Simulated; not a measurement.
# CB2TbNi2, r2SCAN: a self-consistent calculation at fixed positions

Program: an electronic-structure code (development build), plane waves with its own PAW datasets. The cell is strained, with displaced atoms. It was generated, and needn't be a real material.

## Input

Lengths are in Å, energies in eV and positions fractional. Keys for the starting density, mixing and convergence are left out.

```yaml
crystal:
  lattice:
    - [0.036313, 3.480482, -0.022119]
    - [3.492581, 0.036313, 0.004593]
    - [1.757683, 1.790971, -5.154035]
  atoms:
    - { symbol: C, position: [0.943527, 0.031119, 0.019727] }
    - { symbol: B, position: [0.136677, 0.112839, 0.741943] }
    - { symbol: B, position: [0.842873, 0.832876, 0.273997] }
    - { symbol: Tb, position: [0.482171, 0.494602, 0.007537] }
    - { symbol: Ni, position: [0.726402, 0.172962, 0.516819] }
    - { symbol: Ni, position: [0.249345, 0.737178, 0.487757] }
kpoints:
  mp_grid: { grid: [6, 5, 4], shift: [0.5, 0.0, 0.0] }
magnetization:
  spin_polarized: false
scf:
  occupations: { method: methfessel_paxton, width: 0.0145 }
hamiltonian:
  pseudopotentials: { kind: paw }
  xc: r2scan
basis:
  ecutwfc: 500
```

## Result

- Free energy: -22208.7554 eV per cell, -3701.4592 eV per atom (its zero depends on the PAW datasets)
- Energy extrapolated to zero smearing: -22208.7553 eV per cell
- Valence electrons: 65
- k-points at the start of the run: 60
- Spin: not polarised

Electrons near each atom are the smooth valence density's integral over a sphere (radii in Å: C 1.06, B 1.15, Tb 1.40, Ni 1.38). The spheres may overlap, only waves up to 11 Å⁻¹ are summed, and the values aren't ionic charges.

| Atom | Electrons |
|---|---|
| C 1 | 4.60 |
| B 2 | 3.43 |
| B 3 | 3.80 |
| Tb 4 | 17.03 |
| Ni 5 | 18.21 |
| Ni 6 | 18.20 |

Long-wave Fourier components of the smooth valence density, as its integral over the cell times exp(-iG·r), in electrons:

| h k l | d, Å | Re | Im |
|---|---|---|---|
| 0 0 1 | 5.145 | -13.9 | -0.67 |
| 0 1 0 | 3.310 | -2.28 | 1.02 |
| 1 0 1 | 3.309 | -7.99 | -0.21 |
| 0 1 1 | 3.304 | -10.7 | -1.25 |
| 1 0 0 | 3.284 | -9.96 | -0.47 |
| 0 0 2 | 2.572 | 34.7 | -1.99 |
| 1 1 1 | 2.491 | -8.98 | -6.78 |
| 1 0 2 | 2.458 | -6.51 | 0.20 |
| 0 1 -1 | 2.450 | -16.0 | -3.34 |
| 0 1 2 | 2.443 | -8.92 | -0.29 |
| 1 -1 0 | 2.440 | -10.4 | 6.49 |
| 1 0 -1 | 2.427 | -5.41 | -0.40 |
| 1 1 2 | 2.248 | 32.2 | 7.66 |
| 1 1 0 | 2.236 | 30.6 | 9.24 |

This state isn't known to be the ground state.
